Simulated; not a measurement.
# S2Zr, Hartree-Fock: a self-consistent calculation at fixed positions

Program: an electronic-structure code (development build), plane waves with its own PAW datasets. The cell is a known structure type with other elements put in, then strained and with its atoms displaced. It was generated, and needn't be a real material.

## Input

Lengths are in Å, energies in eV and positions fractional. Keys for the starting density, mixing and convergence are left out.

```yaml
crystal:
  lattice:
    - [3.180107, -0.08541, 0.033038]
    - [-1.664021, 2.886171, -0.005824]
    - [-1.555843, 1.012532, 5.681151]
  atoms:
    - { symbol: S, position: [0.206897, 0.712658, 0.77253] }
    - { symbol: S, position: [0.741861, 0.238129, 0.255302] }
    - { symbol: Zr, position: [0.998011, 0.997171, 0.004099] }
kpoints:
  mp_grid: { grid: [5, 4, 2], shift: [0, 0, 0] }
magnetization:
  spin_polarized: false
scf:
  occupations: { method: fermi_dirac }
hamiltonian:
  pseudopotentials: { kind: paw }
  xc: hf
basis:
  ecutwfc: 420
```

## Result

The hybrid ran on the mesh above. Its free energy and density were then corrected to a 7×6×3 mesh, by adding the change that a PBE run showed between the two meshes.

- Free energy: -5914.7236 eV per cell, -1971.5745 eV per atom (its zero depends on the PAW datasets)
- Valence electrons: 24
- k-points at the start of the run: 22
- Spin: not polarised

Electrons near each atom are the smooth valence density's integral over a sphere (radii in Å: S 1.32, Zr 1.40). The spheres may overlap, only waves up to 11 Å⁻¹ are summed, and the values aren't ionic charges.

| Atom | Electrons |
|---|---|
| S 1 | 6.00 |
| S 2 | 5.88 |
| Zr 3 | 10.75 |

Long-wave Fourier components of the smooth valence density, as its integral over the cell times exp(-iG·r), in electrons:

| h k l | d, Å | Re | Im |
|---|---|---|---|
| 0 0 1 | 5.693 | 9.95 | -0.32 |
| 0 0 2 | 2.846 | 0.67 | 0.58 |
| 0 1 0 | 2.798 | 4.92 | 0.01 |
| 1 -1 -1 | 2.792 | 4.87 | 0.06 |
| 1 -1 0 | 2.704 | 0.60 | -0.06 |
| 0 1 1 | 2.702 | 0.61 | -0.35 |
| 1 0 0 | 2.688 | 5.51 | 0.09 |
| 1 0 -1 | 2.568 | 0.98 | -0.81 |
| 0 1 -1 | 2.356 | 7.26 | 0.98 |
| 1 -1 -2 | 2.347 | 7.25 | 0.78 |
| 1 0 1 | 2.312 | 7.16 | 0.20 |
| 1 -1 1 | 2.198 | 3.41 | -0.11 |
| 0 1 2 | 2.193 | 3.39 | -0.14 |
| 1 0 -2 | 2.102 | 2.81 | -0.01 |

This state isn't known to be the ground state.
